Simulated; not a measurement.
# Na4O8Ni2Pd2, r2SCAN: a self-consistent calculation at fixed positions

Program: an electronic-structure code (development build), plane waves with its own PAW datasets. The cell is a known structure type with other elements put in, then strained and with its atoms displaced. It was generated, and needn't be a real material.

## Input

Lengths are in Å, energies in eV and positions fractional. Keys for the starting density, mixing and convergence are left out.

```yaml
crystal:
  lattice:
    - [5.15786, -0.106777, -0.039743]
    - [-0.144843, 7.010751, 0.058821]
    - [-0.041818, 0.045933, 5.200366]
  atoms:
    - { symbol: Na, position: [0.486589, 0.249707, 0.331091] }
    - { symbol: Na, position: [0.982921, 0.751047, 0.677511] }
    - { symbol: O, position: [0.925283, 0.22457, 0.37712] }
    - { symbol: O, position: [0.425925, 0.722723, 0.616596] }
    - { symbol: O, position: [0.41403, 0.5542, 0.149879] }
    - { symbol: O, position: [0.92672, 0.043727, 0.848923] }
    - { symbol: O, position: [0.373272, 0.956482, 0.207647] }
    - { symbol: O, position: [0.867935, 0.450264, 0.79294] }
    - { symbol: Na, position: [0.989086, 0.488909, 0.18263] }
    - { symbol: Na, position: [0.503902, 0.981621, 0.826684] }
    - { symbol: Ni, position: [0.991481, 0.00026, 0.179477] }
    - { symbol: Ni, position: [0.50473, 0.498863, 0.815769] }
    - { symbol: O, position: [0.828869, 0.773068, 0.293857] }
    - { symbol: O, position: [0.330425, 0.269236, 0.705748] }
    - { symbol: Pd, position: [0.01164, 0.242479, 0.685476] }
    - { symbol: Pd, position: [0.5092, 0.740411, 0.311142] }
kpoints:
  mp_grid: { grid: [4, 3, 4], shift: [0.0, 0.0, 0.0] }
magnetization:
  spin_polarized: false
scf:
  occupations: { method: fermi_dirac, width: 0.0401 }
  lower_state_search: "off"
hamiltonian:
  pseudopotentials: { kind: paw }
  xc: r2scan
basis:
  ecutwfc: 500
```

## Result

- Free energy: -36146.9617 eV per cell, -2259.1851 eV per atom (its zero depends on the PAW datasets)
- Energy extrapolated to zero smearing: -36146.9545 eV per cell
- Valence electrons: 156
- k-points at the start of the run: 26
- Spin: not polarised

Electrons near each atom are the smooth valence density's integral over a sphere (radii in Å: Na 1.40, O 0.95, Ni 1.38, Pd 1.40). The spheres may overlap, only waves up to 11 Å⁻¹ are summed, and the values aren't ionic charges.

| Atom | Electrons |
|---|---|
| Na 1 | 8.59 |
| Na 2 | 8.58 |
| O 3 | 5.94 |
| O 4 | 5.95 |
| O 5 | 6.01 |
| O 6 | 5.98 |
| O 7 | 5.81 |
| O 8 | 5.82 |
| Na 9 | 8.68 |
| Na 10 | 8.67 |
| Ni 11 | 18.46 |
| Ni 12 | 18.32 |
| O 13 | 5.96 |
| O 14 | 5.96 |
| Pd 15 | 20.18 |
| Pd 16 | 20.36 |

Long-wave Fourier components of the smooth valence density, as its integral over the cell times exp(-iG·r), in electrons:

| h k l | d, Å | Re | Im |
|---|---|---|---|
| 0 1 0 | 7.005 | 0.09 | 0.31 |
| 0 0 1 | 5.199 | -0.26 | -0.06 |
| 1 0 0 | 5.154 | -0.04 | 1.81 |
| 1 -1 0 | 4.236 | 25.3 | 22.6 |
| 0 1 1 | 4.209 | 20.5 | -16.6 |
| 0 1 -1 | 4.142 | -18.5 | 18.1 |
| 1 1 0 | 4.072 | 17.2 | -23.4 |
| 1 0 -1 | 3.689 | -1.28 | 0.75 |
| 1 0 1 | 3.633 | 1.89 | 0.63 |
| 0 2 0 | 3.503 | 1.11 | -0.72 |
| 1 -1 -1 | 3.321 | 3.96 | -6.37 |
| 1 -1 1 | 3.248 | 6.27 | -4.02 |
| 1 1 -1 | 3.210 | 8.11 | 5.03 |
| 1 1 1 | 3.202 | 9.10 | 5.33 |

This state isn't known to be the ground state.
